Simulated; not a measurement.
# Gd2Sb4Ag2, r2SCAN: a self-consistent calculation at fixed positions

Program: an electronic-structure code (development build), plane waves with its own PAW datasets. The cell is a crystal's, with a point defect. It was generated, and needn't be a real material.

## Input

Lengths are in Å, energies in eV and positions fractional. Keys for the starting density, mixing and convergence are left out.

```yaml
crystal:
  lattice:
    - [4.3578, -0.106569, 0.032723]
    - [-0.106569, 4.264491, 0.022212]
    - [0.080396, 0.054573, 10.403348]
  atoms:
    - { symbol: Gd, position: [0.74335, 0.190883, 0.004181] }
    - { symbol: Sb, position: [0.243086, 0.677245, 0.999124] }
    - { symbol: Ag, position: [0.737391, 0.267448, 0.505069] }
    - { symbol: Ag, position: [0.220621, 0.748824, 0.489424] }
    - { symbol: Sb, position: [0.234749, 0.225282, 0.672629] }
    - { symbol: Sb, position: [0.775049, 0.727567, 0.329922] }
    - { symbol: Gd, position: [0.252727, 0.245262, 0.231341] }
    - { symbol: Sb, position: [0.787759, 0.775849, 0.78037] }
kpoints:
  mp_grid: { grid: [4, 4, 2], shift: [0.5, 0.5, 0.5] }
magnetization:
  spin_polarized: false
scf:
  occupations: { method: fermi_dirac, width: 0.0301 }
  lower_state_search: standard
hamiltonian:
  pseudopotentials: { kind: paw }
  xc: r2scan
basis:
  ecutwfc: 500
```

## Result

- Free energy: -59883.1854 eV per cell, -7485.3982 eV per atom (its zero depends on the PAW datasets)
- Energy extrapolated to zero smearing: -59883.1734 eV per cell
- Valence electrons: 134
- k-points at the start of the run: 16
- Spin: not polarised

Electrons near each atom are the smooth valence density's integral over a sphere (radii in Å: Gd 1.40, Sb 1.40, Ag 1.40). The spheres may overlap, only waves up to 11 Å⁻¹ are summed, and the values aren't ionic charges.

| Atom | Electrons |
|---|---|
| Gd 1 | 16.00 |
| Sb 2 | 13.35 |
| Ag 3 | 18.17 |
| Ag 4 | 18.20 |
| Sb 5 | 13.14 |
| Sb 6 | 13.32 |
| Gd 7 | 15.92 |
| Sb 8 | 13.08 |

Long-wave Fourier components of the smooth valence density, as the integral over the cell of the density times exp(-iG·r), in electrons:

| h k l | d, Å | Re | Im |
|---|---|---|---|
| 0 0 1 | 10.402 | -14.1 | -3.83 |
| 0 0 2 | 5.201 | 20.4 | 1.94 |
| 1 0 0 | 4.353 | 6.84 | -0.23 |
| 0 1 0 | 4.260 | 0.39 | -4.34 |
| 1 0 1 | 4.038 | -7.71 | 3.97 |
| 1 0 -1 | 3.994 | 2.73 | 0.14 |
| 0 1 1 | 3.958 | -1.24 | 2.08 |
| 0 1 -1 | 3.927 | 5.05 | -5.88 |
| 0 0 3 | 3.467 | 4.79 | 0.08 |
| 1 0 2 | 3.364 | -20.9 | 6.54 |
| 0 1 2 | 3.314 | -28.8 | -1.37 |
| 1 0 -2 | 3.313 | 16.9 | 2.85 |
| 0 1 -2 | 3.278 | 21.6 | 2.48 |
| 1 -1 0 | 3.123 | -6.34 | -1.94 |

This state isn't known to be the ground state. Spin polarisation was switched off, and a magnetic state may lie much lower.
